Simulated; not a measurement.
# CdNZr3, r2SCAN: a self-consistent calculation at fixed positions

Program: an electronic-structure code (development build), plane waves with its own PAW datasets. The cell is a known structure type with other elements put in, then strained and with its atoms displaced. It was generated, and needn't be a real material.

## Input

Lengths are in Å, energies in eV and positions fractional. Keys for the starting density, mixing and convergence are left out.

```yaml
crystal:
  lattice:
    - [4.32538, -0.015785, -0.009534]
    - [-0.015785, 4.292164, -0.025399]
    - [-0.009534, -0.025399, 4.36715]
  atoms:
    - { symbol: Cd, position: [0.991248, 0.994153, 0.977667] }
    - { symbol: "N", position: [0.53087, 0.5124, 0.458026] }
    - { symbol: Zr, position: [0.041362, 0.481109, 0.476057] }
    - { symbol: Zr, position: [0.556626, 0.028683, 0.46537] }
    - { symbol: Zr, position: [0.508019, 0.480773, 0.99548] }
kpoints:
  mp_grid: { grid: [4, 4, 4], shift: [0.5, 0.0, 0.5] }
magnetization:
  spin_polarized: false
scf:
  occupations: { method: fermi_dirac }
  lower_state_search: "off"
hamiltonian:
  pseudopotentials: { kind: paw }
  xc: r2scan
basis:
  ecutwfc: 500
```

## Result

- Free energy: -21241.1458 eV per cell, -4248.2292 eV per atom (its zero depends on the PAW datasets)
- Energy extrapolated to zero smearing: -21241.0989 eV per cell
- Valence electrons: 61
- k-points at the start of the run: 32
- Spin: not polarised

Electrons near each atom are the smooth valence density's integral over a sphere (radii in Å: Cd 1.40, N 1.02, Zr 1.40). The spheres may overlap, only waves up to 11 Å⁻¹ are summed, and the values aren't ionic charges.

| Atom | Electrons |
|---|---|
| Cd 1 | 19.13 |
| N 2 | 5.27 |
| Zr 3 | 10.40 |
| Zr 4 | 10.45 |
| Zr 5 | 10.42 |

Long-wave Fourier components of the smooth valence density, as its integral over the cell times exp(-iG·r), in electrons:

| h k l | d, Å | Re | Im |
|---|---|---|---|
| 0 0 1 | 4.367 | 4.14 | -1.63 |
| 1 0 0 | 4.325 | 4.20 | 2.89 |
| 0 1 0 | 4.292 | 3.88 | -2.58 |
| 1 0 -1 | 3.080 | 10.3 | -3.12 |
| 0 1 -1 | 3.079 | 11.3 | -0.99 |
| 1 0 1 | 3.066 | 10.8 | 2.89 |
| 1 -1 0 | 3.058 | 11.5 | 2.10 |
| 0 1 1 | 3.043 | 10.6 | 3.55 |
| 1 1 0 | 3.035 | 11.7 | 4.66 |
| 1 -1 1 | 2.511 | 22.4 | -0.12 |
| 1 1 -1 | 2.506 | 21.6 | -3.38 |
| 1 -1 -1 | 2.499 | 21.6 | -5.35 |
| 1 1 1 | 2.479 | 21.8 | 1.72 |
| 0 0 2 | 2.183 | 22.6 | 6.99 |

This state isn't known to be the ground state.
